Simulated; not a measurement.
# Zn2Mn4O8, r2SCAN: a self-consistent calculation at fixed positions

Program: an electronic-structure code (development build), plane waves with its own PAW datasets. The cell is disordered. It was generated, and needn't be a real material.

## Input

Lengths are in Å, energies in eV and positions fractional. Keys for the starting density, mixing and convergence are left out.

```yaml
crystal:
  lattice:
    - [4.753731, 1.943991, -0.590909]
    - [-4.030232, 3.758793, 1.596182]
    - [1.196275, -0.674747, 5.699103]
  atoms:
    - { symbol: Zn, position: [0.11792, 0.361845, 0.421744] }
    - { symbol: Zn, position: [0.394298, 0.563569, 0.039805] }
    - { symbol: Mn, position: [0.851786, 0.967055, 0.165446] }
    - { symbol: Mn, position: [0.877623, 0.483046, 0.915618] }
    - { symbol: Mn, position: [0.384861, 0.02259, 0.997362] }
    - { symbol: Mn, position: [0.63939, 0.400682, 0.358512] }
    - { symbol: O, position: [0.495828, 0.45007, 0.716242] }
    - { symbol: O, position: [0.711352, 0.861356, 0.806787] }
    - { symbol: O, position: [0.000725, 0.683067, 0.556752] }
    - { symbol: O, position: [0.736971, 0.180546, 0.651794] }
    - { symbol: O, position: [0.924847, 0.95846, 0.545053] }
    - { symbol: O, position: [0.449863, 0.699774, 0.554224] }
    - { symbol: O, position: [0.237773, 0.014616, 0.368574] }
    - { symbol: O, position: [0.273345, 0.128656, 0.647549] }
kpoints:
  mp_grid: { grid: [4, 4, 3], shift: [0.0, 0.0, 0.5] }
magnetization:
  spin_polarized: false
scf:
  occupations: { method: cold, width: 0.0322 }
  lower_state_search: "off"
hamiltonian:
  pseudopotentials: { kind: paw }
  xc: r2scan
basis:
  ecutwfc: 500
```

## Result

- Free energy: -26777.2751 eV per cell, -1912.6625 eV per atom (its zero depends on the PAW datasets)
- Energy extrapolated to zero smearing: -26777.2757 eV per cell
- Valence electrons: 132
- k-points at the start of the run: 26
- Spin: not polarised

Electrons near each atom are the smooth valence density's integral over a sphere (radii in Å: Zn 1.40, Mn 1.40, O 0.95). The spheres may overlap, only waves up to 11 Å⁻¹ are summed, and the values aren't ionic charges.

| Atom | Electrons |
|---|---|
| Zn 1 | 11.42 |
| Zn 2 | 11.37 |
| Mn 3 | 14.09 |
| Mn 4 | 14.05 |
| Mn 5 | 14.03 |
| Mn 6 | 14.19 |
| O 7 | 5.47 |
| O 8 | 5.42 |
| O 9 | 5.42 |
| O 10 | 5.46 |
| O 11 | 5.42 |
| O 12 | 5.36 |
| O 13 | 5.48 |
| O 14 | 5.46 |

Long-wave Fourier components of the smooth valence density, as the integral over the cell of the density times exp(-iG·r), in electrons:

| h k l | d, Å | Re | Im |
|---|---|---|---|
| 0 0 1 | 5.843 | -0.83 | -1.99 |
| 0 1 0 | 5.162 | -3.23 | -7.34 |
| 1 0 0 | 4.655 | -3.88 | 7.68 |
| 1 -1 0 | 4.585 | 7.44 | -5.69 |
| 0 1 1 | 4.018 | 0.18 | 5.79 |
| 1 0 1 | 3.756 | -11.2 | -0.39 |
| 0 1 -1 | 3.735 | 8.95 | 13.0 |
| 1 -1 -1 | 3.615 | -12.6 | 8.83 |
| 1 -1 1 | 3.600 | -6.18 | -7.42 |
| 1 0 -1 | 3.536 | -7.97 | 5.85 |
| 0 0 2 | 2.922 | 19.9 | 2.42 |
| 1 1 0 | 2.889 | 3.20 | -3.72 |
| 1 -2 0 | 2.840 | 17.9 | -5.88 |
| 1 1 1 | 2.676 | -5.34 | -12.8 |

This state isn't known to be the ground state. Spin polarisation was switched off, and a magnetic state may lie much lower.
